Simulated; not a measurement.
# Nd3Tl, r2SCAN: a self-consistent calculation at fixed positions

Program: an electronic-structure code (development build), plane waves with its own PAW datasets. The cell matches entry 1523454 of the Crystallography Open Database, at 0.988 times its volume per atom.

## Input

Lengths are in Å, energies in eV and positions fractional. Keys for the starting density, mixing and convergence are left out.

```yaml
crystal:
  lattice:
    - [4.90225966, 0.0, 0.0]
    - [0.0, 4.90225966, 0.0]
    - [0.0, 0.0, 4.90225966]
  atoms:
    - { symbol: Nd, position: [0.0, 0.5, 0.5], spin: 3.0 }
    - { symbol: Nd, position: [0.5, 0.0, 0.5], spin: 3.0 }
    - { symbol: Nd, position: [0.5, 0.5, 0.0], spin: 3.0 }
    - { symbol: Tl, position: [0.0, 0.0, 0.0] }
kpoints:
  mp_grid: { grid: [4, 4, 4], shift: [0.0, 0.0, 0.0] }
magnetization:
  spin_polarized: true
scf:
  occupations: { method: gaussian, width: 0.1012 }
hamiltonian:
  pseudopotentials: { kind: paw }
  xc: r2scan
basis:
  ecutwfc: 500
```

## Result

- Free energy: -33495.9188 eV per cell, -8373.9797 eV per atom (its zero depends on the PAW datasets)
- Energy extrapolated to zero smearing: -33495.9051 eV per cell
- Valence electrons: 55
- k-points at the start of the run: 36 (the crystal's symmetry wasn't imposed)
- Spin: collinear
- Total spin moment of the cell: about 11.8 μB

Electrons near each atom are the smooth valence density's integral over a sphere (radii in Å: Nd 1.40, Tl 1.40). The spheres may overlap, only waves up to 11 Å⁻¹ are summed, and the values aren't ionic charges. The spin moments are the program's own, from other spheres that don't overlap.

| Atom | Electrons | Spin moment, μB |
|---|---|---|
| Nd 1 | 11.64 | 3.73 |
| Nd 2 | 11.65 | 3.73 |
| Nd 3 | 11.64 | 3.73 |
| Tl 4 | 11.45 | -0.14 |

Long-wave Fourier components of the smooth valence density, as its integral over the cell times exp(-iG·r), in electrons:

| h k l | d, Å | Re | Im |
|---|---|---|---|
| 0 0 1 | 4.902 | -0.03 | 0.00 |
| 0 1 0 | 4.902 | -0.03 | 0.00 |
| 1 0 0 | 4.902 | -0.03 | 0.00 |
| 0 1 1 | 3.466 | 0.38 | 0.00 |
| 0 1 -1 | 3.466 | 0.38 | 0.00 |
| 1 0 1 | 3.466 | 0.38 | 0.00 |
| 1 0 -1 | 3.466 | 0.38 | 0.00 |
| 1 1 0 | 3.466 | 0.38 | 0.00 |
| 1 -1 0 | 3.466 | 0.38 | 0.00 |
| 1 1 1 | 2.830 | 24.7 | 0.00 |
| 1 1 -1 | 2.830 | 24.7 | 0.00 |
| 1 -1 1 | 2.830 | 24.7 | 0.00 |
| 1 -1 -1 | 2.830 | 24.7 | 0.00 |
| 0 0 2 | 2.451 | 20.0 | 0.00 |

This state isn't known to be the ground state. An open f shell has many self-consistent states, and a run often ends in a higher one.
